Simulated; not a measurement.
# Au3Mg, PBE: a self-consistent calculation at fixed positions

Program: an electronic-structure code (development build), plane waves with its own PAW datasets. The cell is a known structure type with other elements put in, then strained and with its atoms displaced. It was generated, and needn't be a real material.

## Input

Lengths are in Å, energies in eV and positions fractional. Keys for the starting density, mixing and convergence are left out.

```yaml
crystal:
  lattice:
    - [4.027544, -0.029259, 0.059192]
    - [-0.029259, 4.107004, 0.02714]
    - [0.059509, 0.027286, 3.96321]
  atoms:
    - { symbol: Au, position: [0.00368, 0.44963, 0.47915] }
    - { symbol: Au, position: [0.571254, 0.045094, 0.398746] }
    - { symbol: Mg, position: [0.020425, 0.001746, 0.013358] }
    - { symbol: Au, position: [0.492656, 0.511115, 0.012035] }
kpoints:
  mp_grid: { grid: [5, 5, 5], shift: [0.5, 0.0, 0.5] }
magnetization:
  spin_polarized: false
scf:
  occupations: { method: fermi_dirac }
  lower_state_search: "off"
hamiltonian:
  pseudopotentials: { kind: paw }
  xc: pbe
basis:
  ecutwfc: 420
```

## Result

- Free energy: -41371.3711 eV per cell, -10342.8428 eV per atom (its zero depends on the PAW datasets)
- Energy extrapolated to zero smearing: -41371.3471 eV per cell
- Valence electrons: 67
- k-points at the start of the run: 63
- Spin: not polarised

Electrons near each atom are the smooth valence density's integral over a sphere (radii in Å: Au 1.40, Mg 1.40). The spheres may overlap, only waves up to 11 Å⁻¹ are summed, and the values aren't ionic charges.

| Atom | Electrons |
|---|---|
| Au 1 | 18.11 |
| Au 2 | 18.24 |
| Mg 3 | 9.39 |
| Au 4 | 18.08 |

Long-wave Fourier components of the smooth valence density, as its integral over the cell times exp(-iG·r), in electrons:

| h k l | d, Å | Re | Im |
|---|---|---|---|
| 0 1 0 | 4.106 | -6.29 | -7.65 |
| 1 0 0 | 4.026 | -5.00 | 4.21 |
| 0 0 1 | 3.962 | -3.44 | -12.1 |
| 1 -1 0 | 2.896 | -3.68 | 6.22 |
| 0 1 1 | 2.871 | -4.62 | 1.89 |
| 1 0 1 | 2.867 | -4.57 | -0.27 |
| 1 1 0 | 2.854 | -0.97 | 3.01 |
| 0 1 -1 | 2.832 | -0.01 | 11.4 |
| 1 0 -1 | 2.783 | -9.71 | -9.58 |
| 1 -1 1 | 2.351 | 31.8 | 1.32 |
| 1 1 1 | 2.350 | 32.1 | 0.57 |
| 1 -1 -1 | 2.325 | 28.9 | -8.86 |
| 1 1 -1 | 2.283 | 24.9 | -6.89 |
| 0 2 0 | 2.053 | 25.2 | -0.76 |

This state isn't known to be the ground state.
